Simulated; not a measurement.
# ClYAu4Bi2, r2SCAN: a self-consistent calculation at fixed positions

Program: an electronic-structure code (development build), plane waves with its own PAW datasets. The cell is a known structure type with other elements put in, at an estimated volume. It was generated, and needn't be a real material.

## Input

Lengths are in Å, energies in eV and positions fractional. Keys for the starting density, mixing and convergence are left out.

```yaml
crystal:
  lattice:
    - [4.113426, 0.0, 0.0]
    - [0.0, 4.113426, 0.0]
    - [0.0, 0.0, 9.72419]
  atoms:
    - { symbol: Cl, position: [0.0, 0.0, 0.5] }
    - { symbol: "Y", position: [0.0, 0.0, 0.0] }
    - { symbol: Au, position: [0.5, 0.0, 0.85] }
    - { symbol: Au, position: [0.0, 0.5, 0.85] }
    - { symbol: Au, position: [0.5, 0.0, 0.15] }
    - { symbol: Au, position: [0.0, 0.5, 0.15] }
    - { symbol: Bi, position: [0.5, 0.5, 0.728] }
    - { symbol: Bi, position: [0.5, 0.5, 0.272] }
kpoints:
  mp_grid: { grid: [5, 5, 2], shift: [0.5, 0.5, 0.5] }
magnetization:
  spin_polarized: false
scf:
  occupations: { method: methfessel_paxton, width: 0.0707 }
  lower_state_search: "off"
hamiltonian:
  pseudopotentials: { kind: paw }
  xc: r2scan
basis:
  ecutwfc: 500
```

## Result

- Free energy: -82408.0273 eV per cell, -10301.0034 eV per atom (its zero depends on the PAW datasets)
- Energy extrapolated to zero smearing: -82408.0258 eV per cell
- Valence electrons: 124
- k-points at the start of the run: 6
- Spin: not polarised

Electrons near each atom are the smooth valence density's integral over a sphere (radii in Å: Cl 1.28, Y 1.40, Au 1.40, Bi 1.40). The spheres may overlap, only waves up to 11 Å⁻¹ are summed, and the values aren't ionic charges.

| Atom | Electrons |
|---|---|
| Cl 1 | 6.16 |
| Y 2 | 10.02 |
| Au 3 | 18.65 |
| Au 4 | 18.65 |
| Au 5 | 18.65 |
| Au 6 | 18.65 |
| Bi 7 | 13.62 |
| Bi 8 | 13.62 |

Long-wave Fourier components of the smooth valence density, as its integral over the cell times exp(-iG·r), in electrons:

| h k l | d, Å | Re | Im |
|---|---|---|---|
| 0 0 1 | 9.724 | 41.9 | 0.00 |
| 0 0 2 | 4.862 | -27.4 | 0.00 |
| 0 1 0 | 4.113 | -8.48 | 0.00 |
| 1 0 0 | 4.113 | -8.48 | 0.00 |
| 0 1 1 | 3.788 | 4.69 | 0.00 |
| 0 1 -1 | 3.788 | 4.69 | 0.00 |
| 1 0 1 | 3.788 | 4.69 | 0.00 |
| 1 0 -1 | 3.788 | 4.69 | 0.00 |
| 0 0 3 | 3.241 | -38.7 | 0.00 |
| 0 1 2 | 3.140 | 25.3 | 0.00 |
| 0 1 -2 | 3.140 | 25.3 | 0.00 |
| 1 0 2 | 3.140 | 25.3 | 0.00 |
| 1 0 -2 | 3.140 | 25.3 | 0.00 |
| 1 1 0 | 2.909 | -21.9 | 0.00 |

This state isn't known to be the ground state.
